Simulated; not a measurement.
# MnBeSb, r2SCAN with spin-orbit coupling: a self-consistent calculation at fixed positions

Program: an electronic-structure code (development build), plane waves with its own PAW datasets. The cell is a known structure type with other elements put in, then strained and with its atoms displaced. It was generated, and needn't be a real material.

## Input

Lengths are in Å, energies in eV and positions fractional. Keys for the starting density, mixing and convergence are left out.

```yaml
crystal:
  lattice:
    - [0.038537, 3.131955, 3.129473]
    - [3.074313, 0.067153, 3.100857]
    - [3.061863, 3.090889, 0.079603]
  atoms:
    - { symbol: Mn, position: [0.26174, 0.252228, 0.266315], spin: 4.5, spin_axis: [0.70365, 0.71032, 0.01829] }
    - { symbol: Be, position: [0.457297, 0.558723, 0.479556] }
    - { symbol: Sb, position: [0.014315, 0.969315, 0.002293] }
kpoints:
  mp_grid: { grid: [5, 5, 5], shift: [0.0, 0.0, 0.5] }
magnetization:
  noncollinear: true
  spin_orbit: true
scf:
  occupations: { method: gaussian, width: 0.2618 }
hamiltonian:
  pseudopotentials: { kind: paw_fr }
  xc: r2scan
basis:
  ecutwfc: 500
```

## Result

- Free energy: -10483.6106 eV per cell, -3494.5369 eV per atom (its zero depends on the PAW datasets)
- Energy extrapolated to zero smearing: -10483.5831 eV per cell
- Valence electrons: 32
- k-points at the start of the run: 125
- Spin: spinor wavefunctions
- Total spin moment of the cell: about (2.5, 2.6, 0.1) μB

Electrons near each atom are the smooth valence density's integral over a sphere (radii in Å: Mn 1.40, Be 1.31, Sb 1.40). The spheres may overlap, only waves up to 11 Å⁻¹ are summed, and the values aren't ionic charges. The spin moments are the program's own, under a smooth weight round each atom that overlaps its neighbours', so an atom can show some of a neighbour's spin and they needn't add up to the total.

| Atom | Electrons | Spin moment (x, y, z), μB |
|---|---|---|
| Mn 1 | 14.40 | 2.38, 2.41, 0.06 |
| Be 2 | 1.49 | -0.05, -0.05, 0.00 |
| Sb 3 | 13.26 | 0.01, 0.01, 0.00 |

Long-wave Fourier components of the smooth valence density, as its integral over the cell times exp(-iG·r), in electrons:

| h k l | d, Å | Re | Im |
|---|---|---|---|
| 1 1 1 | 3.613 | 11.6 | 12.1 |
| 1 0 0 | 3.553 | 8.46 | -12.4 |
| 0 1 0 | 3.510 | 9.00 | -9.08 |
| 0 0 1 | 3.490 | 8.07 | -11.4 |
| 1 0 1 | 3.076 | -0.88 | 1.15 |
| 1 1 0 | 3.074 | -0.96 | 1.81 |
| 0 1 1 | 3.048 | -1.06 | 2.69 |
| 2 1 1 | 2.213 | 14.7 | -2.14 |
| 1 2 1 | 2.182 | 14.2 | 0.10 |
| 1 1 2 | 2.174 | 14.3 | -1.87 |
| 1 -1 0 | 2.157 | 14.1 | -2.19 |
| 1 0 -1 | 2.147 | 14.5 | -0.22 |
| 0 1 -1 | 2.137 | 14.1 | 1.96 |
| 2 2 1 | 1.880 | 3.44 | -5.70 |

This state isn't known to be the ground state.
